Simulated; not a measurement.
# Rh4Mg4Pr4, PBE: a self-consistent calculation at fixed positions

Program: an electronic-structure code (development build), plane waves with its own PAW datasets. The cell is disordered. It was generated, and needn't be a real material.

## Input

Lengths are in Å, energies in eV and positions fractional. Keys for the starting density, mixing and convergence are left out.

```yaml
crystal:
  lattice:
    - [6.666799, -0.414264, -1.567331]
    - [0.989156, 6.25593, -0.628963]
    - [0.980818, 0.680284, 6.274508]
  atoms:
    - { symbol: Rh, position: [0.524044, 0.842903, 0.422927] }
    - { symbol: Rh, position: [0.013975, 0.414597, 0.133015] }
    - { symbol: Rh, position: [0.179918, 0.067997, 0.333451] }
    - { symbol: Rh, position: [0.907461, 0.92516, 0.544287] }
    - { symbol: Mg, position: [0.599097, 0.117211, 0.699493] }
    - { symbol: Mg, position: [0.458965, 0.401042, 0.413289] }
    - { symbol: Mg, position: [0.252559, 0.698445, 0.180317] }
    - { symbol: Mg, position: [0.625378, 0.596409, 0.125] }
    - { symbol: Pr, position: [0.27564, 0.673564, 0.724957] }
    - { symbol: Pr, position: [0.176995, 0.184275, 0.779013] }
    - { symbol: Pr, position: [0.775287, 0.529483, 0.709445] }
    - { symbol: Pr, position: [0.7074, 0.12895, 0.15035] }
kpoints:
  mp_grid: { grid: [3, 3, 3], shift: [0.0, 0.5, 0.0] }
magnetization:
  spin_polarized: false
scf:
  occupations: { method: fermi_dirac }
  lower_state_search: "off"
hamiltonian:
  pseudopotentials: { kind: paw }
  xc: pbe
basis:
  ecutwfc: 420
```

## Result

- Free energy: -61041.6684 eV per cell, -5086.8057 eV per atom (its zero depends on the PAW datasets)
- Energy extrapolated to zero smearing: -61040.7840 eV per cell
- Valence electrons: 160
- k-points at the start of the run: 14
- Spin: not polarised

Electrons near each atom are the smooth valence density's integral over a sphere (radii in Å: Rh 1.40, Mg 1.40, Pr 1.40). The spheres may overlap, only waves up to 11 Å⁻¹ are summed, and the values aren't ionic charges.

| Atom | Electrons |
|---|---|
| Rh 1 | 16.37 |
| Rh 2 | 16.15 |
| Rh 3 | 16.20 |
| Rh 4 | 16.22 |
| Mg 5 | 9.27 |
| Mg 6 | 9.28 |
| Mg 7 | 9.27 |
| Mg 8 | 9.25 |
| Pr 9 | 10.56 |
| Pr 10 | 10.52 |
| Pr 11 | 10.53 |
| Pr 12 | 10.49 |

Long-wave Fourier components of the smooth valence density, as its integral over the cell times exp(-iG·r), in electrons:

| h k l | d, Å | Re | Im |
|---|---|---|---|
| 1 0 0 | 6.791 | -1.35 | -3.44 |
| 0 0 1 | 6.360 | -22.2 | -15.8 |
| 0 1 0 | 6.318 | 8.03 | 1.95 |
| 1 1 0 | 4.922 | 2.68 | -14.5 |
| 1 0 -1 | 4.855 | 18.7 | -1.98 |
| 0 1 1 | 4.578 | -27.8 | -11.5 |
| 1 0 1 | 4.455 | 3.84 | 1.65 |
| 0 1 -1 | 4.393 | -28.3 | -12.9 |
| 1 -1 0 | 4.377 | 1.52 | 11.3 |
| 1 1 -1 | 3.951 | 9.71 | -6.39 |
| 1 1 1 | 3.837 | -19.8 | -8.70 |
| 1 -1 -1 | 3.756 | -31.4 | 1.40 |
| 1 -1 1 | 3.472 | -12.4 | 4.92 |
| 2 0 0 | 3.396 | -0.43 | -18.9 |

This state isn't known to be the ground state.
